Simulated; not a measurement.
# Cl16Mg8, a composed functional: a self-consistent calculation at fixed positions

Program: an electronic-structure code (development build), plane waves with its own PAW datasets. The cell is strained, with displaced atoms. It was generated, and needn't be a real material.

## Input

Lengths are in Å, energies in eV and positions fractional. Keys for the starting density, mixing and convergence are left out.

```yaml
crystal:
  lattice:
    - [1.827895, 2.985518, -6.058931]
    - [-3.687769, 6.179774, 0.101227]
    - [8.9566, 3.033284, 6.028173]
  atoms:
    - { symbol: Cl, position: [0.152845, 0.056174, 0.394288] }
    - { symbol: Cl, position: [0.175243, 0.554527, 0.388695] }
    - { symbol: Cl, position: [0.401394, 0.332075, 0.649423] }
    - { symbol: Cl, position: [0.421306, 0.807016, 0.63205] }
    - { symbol: Cl, position: [0.674414, 0.065832, 0.890015] }
    - { symbol: Cl, position: [0.656467, 0.569476, 0.884966] }
    - { symbol: Cl, position: [0.895518, 0.323005, 0.142765] }
    - { symbol: Cl, position: [0.906137, 0.801837, 0.136661] }
    - { symbol: Cl, position: [0.083508, 0.180989, 0.856833] }
    - { symbol: Cl, position: [0.098142, 0.705723, 0.857682] }
    - { symbol: Cl, position: [0.332327, 0.428733, 0.105871] }
    - { symbol: Cl, position: [0.336795, 0.953354, 0.110229] }
    - { symbol: Cl, position: [0.583829, 0.186578, 0.351779] }
    - { symbol: Cl, position: [0.586265, 0.677662, 0.355656] }
    - { symbol: Cl, position: [0.834981, 0.439768, 0.601067] }
    - { symbol: Cl, position: [0.831674, 0.954586, 0.614656] }
    - { symbol: Mg, position: [0.981906, 0.996149, 0.009014] }
    - { symbol: Mg, position: [0.018543, 0.491108, 0.992384] }
    - { symbol: Mg, position: [0.253718, 0.245539, 0.253838] }
    - { symbol: Mg, position: [0.268247, 0.743875, 0.24747] }
    - { symbol: Mg, position: [0.504509, 0.98792, 0.490932] }
    - { symbol: Mg, position: [0.48546, 0.509107, 0.500192] }
    - { symbol: Mg, position: [0.759371, 0.244035, 0.750185] }
    - { symbol: Mg, position: [0.72665, 0.751656, 0.749263] }
kpoints:
  mp_grid: { grid: [3, 3, 2], shift: [0.5, 0.5, 0.0] }
magnetization:
  spin_polarized: false
scf:
  occupations: { method: fermi_dirac, width: 0.0249 }
  lower_state_search: "off"
hamiltonian:
  pseudopotentials: { kind: paw }
  xc: { exchange: rpw86, correlation: pbe }
basis:
  ecutwfc: 420
```

## Result

- Free energy: -33033.8220 eV per cell, -1376.4092 eV per atom (its zero depends on the PAW datasets)
- Energy extrapolated to zero smearing: -33033.8220 eV per cell
- Valence electrons: 192
- k-points at the start of the run: 10
- Spin: not polarised

Electrons near each atom are the smooth valence density's integral over a sphere (radii in Å: Cl 1.28, Mg 1.40). The spheres may overlap, only waves up to 11 Å⁻¹ are summed, and the values aren't ionic charges.

| Atom | Electrons |
|---|---|
| Cl 1 | 6.26 |
| Cl 2 | 6.32 |
| Cl 3 | 6.25 |
| Cl 4 | 6.34 |
| Cl 5 | 6.33 |
| Cl 6 | 6.28 |
| Cl 7 | 6.25 |
| Cl 8 | 6.28 |
| Cl 9 | 6.30 |
| Cl 10 | 6.26 |
| Cl 11 | 6.30 |
| Cl 12 | 6.29 |
| Cl 13 | 6.29 |
| Cl 14 | 6.31 |
| Cl 15 | 6.27 |
| Cl 16 | 6.30 |
| Mg 17 | 9.12 |
| Mg 18 | 9.03 |
| Mg 19 | 9.12 |
| Mg 20 | 9.04 |
| Mg 21 | 9.03 |
| Mg 22 | 9.19 |
| Mg 23 | 9.15 |
| Mg 24 | 9.12 |

Long-wave Fourier components of the smooth valence density, as its integral over the cell times exp(-iG·r), in electrons:

| h k l | d, Å | Re | Im |
|---|---|---|---|
| 0 0 1 | 10.987 | -0.02 | -0.47 |
| 0 1 0 | 6.948 | -0.20 | 0.39 |
| 1 0 0 | 6.785 | -2.71 | -0.20 |
| 0 1 -1 | 6.293 | 1.75 | -1.25 |
| 1 0 -1 | 6.075 | 82.0 | -0.40 |
| 0 1 1 | 5.526 | 0.49 | -1.34 |
| 1 0 1 | 5.513 | 0.58 | 2.27 |
| 0 0 2 | 5.494 | -1.04 | 0.82 |
| 1 1 0 | 5.432 | 2.06 | -0.53 |
| 1 1 -1 | 5.306 | -1.00 | 1.23 |
| 0 1 -2 | 4.645 | -0.18 | 1.24 |
| 1 1 1 | 4.525 | -0.25 | 4.59 |
| 1 0 -2 | 4.516 | 1.34 | -0.33 |
| 1 -1 0 | 4.429 | 1.69 | 7.91 |

This state isn't known to be the ground state.
